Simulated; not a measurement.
# Cu2K2O4, PBE: a self-consistent calculation at fixed positions

Program: an electronic-structure code (development build), plane waves with its own PAW datasets. The cell is strained, with displaced atoms. It was generated, and needn't be a real material.

## Input

Lengths are in Å, energies in eV and positions fractional. Keys for the starting density, mixing and convergence are left out.

```yaml
crystal:
  lattice:
    - [4.342365, 0.010787, -0.000903]
    - [2.15676, -5.956988, -0.028234]
    - [0.001118, -0.025728, -5.392428]
  atoms:
    - { symbol: Cu, position: [0.002727, 0.99513, 0.745829] }
    - { symbol: Cu, position: [0.989265, 0.012497, 0.251799] }
    - { symbol: K, position: [0.291669, 0.388044, 0.755948] }
    - { symbol: K, position: [0.685013, 0.610981, 0.26465] }
    - { symbol: O, position: [0.12357, 0.798784, 0.002024] }
    - { symbol: O, position: [0.887787, 0.218411, 0.497475] }
    - { symbol: O, position: [0.892931, 0.214194, 0.993676] }
    - { symbol: O, position: [0.109009, 0.789759, 0.500889] }
kpoints:
  mp_grid: { grid: [5, 3, 4], shift: [0.5, 0.0, 0.0] }
magnetization:
  spin_polarized: false
scf:
  occupations: { method: fermi_dirac }
  lower_state_search: "off"
hamiltonian:
  pseudopotentials: { kind: paw }
  xc: pbe
basis:
  ecutwfc: 420
```

## Result

- Free energy: -18593.8052 eV per cell, -2324.2256 eV per atom (its zero depends on the PAW datasets)
- Energy extrapolated to zero smearing: -18593.8001 eV per cell
- Valence electrons: 80
- k-points at the start of the run: 31
- Spin: not polarised

Electrons near each atom are the smooth valence density's integral over a sphere (radii in Å: Cu 1.40, K 1.40, O 0.95). The spheres may overlap, only waves up to 11 Å⁻¹ are summed, and the values aren't ionic charges.

| Atom | Electrons |
|---|---|
| Cu 1 | 19.79 |
| Cu 2 | 19.73 |
| K 3 | 7.87 |
| K 4 | 7.87 |
| O 5 | 5.62 |
| O 6 | 5.62 |
| O 7 | 5.61 |
| O 8 | 5.62 |

Long-wave Fourier components of the smooth valence density, as the integral over the cell of the density times exp(-iG·r), in electrons:

| h k l | d, Å | Re | Im |
|---|---|---|---|
| 0 1 0 | 5.962 | 28.9 | -1.06 |
| 0 0 1 | 5.392 | -1.05 | 0.12 |
| 1 0 0 | 4.087 | 43.7 | 0.18 |
| 1 1 0 | 4.074 | 44.5 | -1.25 |
| 0 1 1 | 4.018 | 6.58 | -0.51 |
| 0 1 -1 | 3.981 | -6.38 | -0.62 |
| 1 0 -1 | 3.261 | -12.0 | -1.94 |
| 1 1 1 | 3.256 | -10.6 | -0.68 |
| 1 0 1 | 3.253 | 10.8 | -0.27 |
| 1 1 -1 | 3.245 | 10.2 | 0.77 |
| 0 2 0 | 2.981 | 14.2 | -0.30 |
| 1 -1 0 | 2.939 | 28.9 | 1.88 |
| 1 2 0 | 2.925 | 30.6 | 0.54 |
| 0 0 2 | 2.696 | -19.6 | 1.08 |

This state isn't known to be the ground state.
